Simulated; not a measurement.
# Lu4S8Mg2, PBE: a self-consistent calculation at fixed positions

Program: an electronic-structure code (development build), plane waves with its own PAW datasets. The cell is strained, with displaced atoms. It was generated, and needn't be a real material.

## Input

Lengths are in Å, energies in eV and positions fractional. Keys for the starting density, mixing and convergence are left out.

```yaml
crystal:
  lattice:
    - [-0.034314, 5.260062, 5.31899]
    - [5.304438, 0.036537, 5.24814]
    - [5.337769, 5.222543, 0.003206]
  atoms:
    - { symbol: Lu, position: [0.648405, 0.680183, 0.624292] }
    - { symbol: Lu, position: [0.175991, 0.645659, 0.598599] }
    - { symbol: Lu, position: [0.625642, 0.619127, 0.13815] }
    - { symbol: Lu, position: [0.643951, 0.132273, 0.568871] }
    - { symbol: S, position: [0.407111, 0.356099, 0.359357] }
    - { symbol: S, position: [0.399973, 0.867091, 0.860803] }
    - { symbol: S, position: [0.400009, 0.360783, 0.873313] }
    - { symbol: S, position: [0.934372, 0.343487, 0.827247] }
    - { symbol: S, position: [0.869052, 0.378778, 0.368688] }
    - { symbol: S, position: [0.898217, 0.931514, 0.841045] }
    - { symbol: S, position: [0.404881, 0.884687, 0.340771] }
    - { symbol: S, position: [0.881224, 0.860919, 0.35139] }
    - { symbol: Mg, position: [0.018431, 0.032429, 0.988685] }
    - { symbol: Mg, position: [0.253798, 0.259287, 0.202642] }
kpoints:
  mp_grid: { grid: [3, 3, 3], shift: [0.0, 0.0, 0.0] }
magnetization:
  spin_polarized: false
scf:
  occupations: { method: fermi_dirac }
  lower_state_search: "off"
hamiltonian:
  pseudopotentials: { kind: paw }
  xc: pbe
basis:
  ecutwfc: 420
```

## Result

- Free energy: -70012.5989 eV per cell, -5000.8999 eV per atom (its zero depends on the PAW datasets)
- Energy extrapolated to zero smearing: -70012.5986 eV per cell
- Valence electrons: 168
- k-points at the start of the run: 14
- Spin: not polarised

Electrons near each atom are the smooth valence density's integral over a sphere (radii in Å: Lu 1.40, S 1.32, Mg 1.40). The spheres may overlap, only waves up to 11 Å⁻¹ are summed, and the values aren't ionic charges.

| Atom | Electrons |
|---|---|
| Lu 1 | 23.29 |
| Lu 2 | 22.87 |
| Lu 3 | 23.00 |
| Lu 4 | 23.13 |
| S 5 | 5.59 |
| S 6 | 5.65 |
| S 7 | 5.54 |
| S 8 | 5.58 |
| S 9 | 5.54 |
| S 10 | 5.38 |
| S 11 | 5.59 |
| S 12 | 5.67 |
| Mg 13 | 10.03 |
| Mg 14 | 9.61 |

Long-wave Fourier components of the smooth valence density, as its integral over the cell times exp(-iG·r), in electrons:

| h k l | d, Å | Re | Im |
|---|---|---|---|
| 1 0 0 | 6.152 | -24.9 | 22.2 |
| 1 1 1 | 6.100 | -18.3 | -28.8 |
| 0 0 1 | 6.093 | -28.7 | 13.6 |
| 0 1 0 | 6.043 | -14.0 | 23.3 |
| 0 1 1 | 5.338 | -8.35 | -2.32 |
| 1 1 0 | 5.281 | 3.34 | -2.20 |
| 1 0 1 | 5.223 | 7.73 | -2.17 |
| 1 0 -1 | 3.778 | 13.6 | -12.1 |
| 2 1 1 | 3.740 | 22.1 | 22.1 |
| 1 -1 0 | 3.733 | 15.6 | 10.3 |
| 1 1 2 | 3.733 | 13.6 | 23.3 |
| 1 2 1 | 3.731 | 20.1 | 3.72 |
| 0 1 -1 | 3.688 | 13.7 | -12.9 |
| 1 -1 -1 | 3.225 | 47.9 | 20.8 |

This state isn't known to be the ground state.
